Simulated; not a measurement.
# Mg5, PBE: a self-consistent calculation at fixed positions

Program: an electronic-structure code (development build), plane waves with its own PAW datasets. The cell is a crystal's, with a point defect. It was generated, and needn't be a real material.

## Input

Lengths are in Å, energies in eV and positions fractional. Keys for the starting density, mixing and convergence are left out.

```yaml
crystal:
  lattice:
    - [5.223572, 0.032234, -0.021364]
    - [-2.583871, 4.488285, 0.112753]
    - [-0.017242, 0.095123, 4.231242]
  atoms:
    - { symbol: Mg, position: [0.333576, 0.659245, 0.99736] }
    - { symbol: Mg, position: [0.663783, 0.337803, 0.001659] }
    - { symbol: Mg, position: [0.495739, 0.987586, 0.50362] }
    - { symbol: Mg, position: [0.503456, 0.492049, 0.504153] }
    - { symbol: Mg, position: [0.020259, 0.524252, 0.494361] }
kpoints:
  mp_grid: { grid: [4, 4, 4], shift: [0.0, 0.5, 0.0] }
magnetization:
  spin_polarized: false
scf:
  occupations: { method: fermi_dirac }
  lower_state_search: "off"
hamiltonian:
  pseudopotentials: { kind: paw }
  xc: pbe
basis:
  ecutwfc: 420
```

## Result

- Free energy: -9613.2411 eV per cell, -1922.6482 eV per atom (its zero depends on the PAW datasets)
- Energy extrapolated to zero smearing: -9613.2056 eV per cell
- Valence electrons: 50
- k-points at the start of the run: 32
- Spin: not polarised

Electrons near each atom are the smooth valence density's integral over a sphere (radii in Å: Mg 1.40). The spheres may overlap, only waves up to 11 Å⁻¹ are summed, and the values aren't ionic charges.

| Atom | Electrons |
|---|---|
| Mg 1 | 9.34 |
| Mg 2 | 9.30 |
| Mg 3 | 9.39 |
| Mg 4 | 9.42 |
| Mg 5 | 9.38 |

Long-wave Fourier components of the smooth valence density, as its integral over the cell times exp(-iG·r), in electrons:

| h k l | d, Å | Re | Im |
|---|---|---|---|
| 1 0 0 | 4.543 | -16.9 | -1.19 |
| 0 1 0 | 4.501 | -17.1 | 1.42 |
| 1 -1 0 | 4.493 | -15.9 | -0.37 |
| 0 0 1 | 4.228 | -8.05 | 0.16 |
| 0 1 1 | 3.153 | -0.59 | -1.17 |
| 1 -1 -1 | 3.126 | 0.86 | 0.07 |
| 1 0 1 | 3.119 | 0.16 | 0.27 |
| 1 0 -1 | 3.071 | -0.10 | 1.52 |
| 1 -1 1 | 3.034 | 0.53 | 0.58 |
| 0 1 -1 | 3.014 | -0.26 | -1.55 |
| 1 1 0 | 2.616 | 7.19 | 1.54 |
| 2 -1 0 | 2.612 | 6.95 | 1.24 |
| 1 -2 0 | 2.588 | 6.82 | 2.68 |
| 2 0 0 | 2.271 | 12.4 | -1.56 |

This state isn't known to be the ground state.
